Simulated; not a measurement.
# Cd2Li2, PBEsol: a self-consistent calculation at fixed positions

Program: an electronic-structure code (development build), plane waves with its own PAW datasets. The cell is a known structure type with other elements put in, at an estimated volume. It was generated, and needn't be a real material.

## Input

Lengths are in Å, energies in eV and positions fractional. Keys for the starting density, mixing and convergence are left out.

```yaml
crystal:
  lattice:
    - [0.0, 3.509118, 3.509118]
    - [3.509118, 0.0, 3.509118]
    - [3.509118, 3.509118, 0.0]
  atoms:
    - { symbol: Cd, position: [0.5, 0.5, 0.5] }
    - { symbol: Cd, position: [0.75, 0.75, 0.75] }
    - { symbol: Li, position: [0.0, 0.0, 0.0] }
    - { symbol: Li, position: [0.25, 0.25, 0.25] }
kpoints:
  mp_grid: { grid: [5, 5, 5], shift: [0.0, 0.0, 0.0] }
magnetization:
  spin_polarized: false
scf:
  occupations: { method: fermi_dirac }
  lower_state_search: "off"
hamiltonian:
  pseudopotentials: { kind: paw }
  xc: pbesol
basis:
  ecutwfc: 420
```

## Result

- Free energy: -16774.9471 eV per cell, -4193.7368 eV per atom (its zero depends on the PAW datasets)
- Energy extrapolated to zero smearing: -16774.9232 eV per cell
- Valence electrons: 46
- k-points at the start of the run: 10
- Spin: not polarised

Electrons near each atom are the smooth valence density's integral over a sphere (radii in Å: Cd 1.40, Li 1.40). The spheres may overlap, only waves up to 11 Å⁻¹ are summed, and the values aren't ionic charges.

| Atom | Electrons |
|---|---|
| Cd 1 | 18.68 |
| Cd 2 | 18.68 |
| Li 3 | 2.47 |
| Li 4 | 2.47 |

Long-wave Fourier components of the smooth valence density, as its integral over the cell times exp(-iG·r), in electrons:

| h k l | d, Å | Re | Im |
|---|---|---|---|
| 0 1 0 | 4.052 | -13.7 | 13.7 |
| 1 0 0 | 4.052 | -13.7 | 13.7 |
| 1 1 1 | 4.052 | -13.7 | -13.7 |
| 0 0 1 | 4.052 | -13.7 | 13.7 |
| 1 -1 0 | 2.481 | 26.4 | 0.00 |
| 0 1 -1 | 2.481 | 26.4 | 0.00 |
| 1 0 -1 | 2.481 | 26.4 | 0.00 |
| 1 2 1 | 2.481 | 26.4 | 0.00 |
| 2 1 1 | 2.481 | 26.4 | 0.00 |
| 1 1 2 | 2.481 | 26.4 | 0.00 |
| 1 2 0 | 2.116 | -8.31 | -8.31 |
| 1 -1 1 | 2.116 | -8.31 | 8.31 |
| 1 -1 -1 | 2.116 | -8.31 | -8.31 |
| 2 1 0 | 2.116 | -8.31 | -8.31 |

This state isn't known to be the ground state.
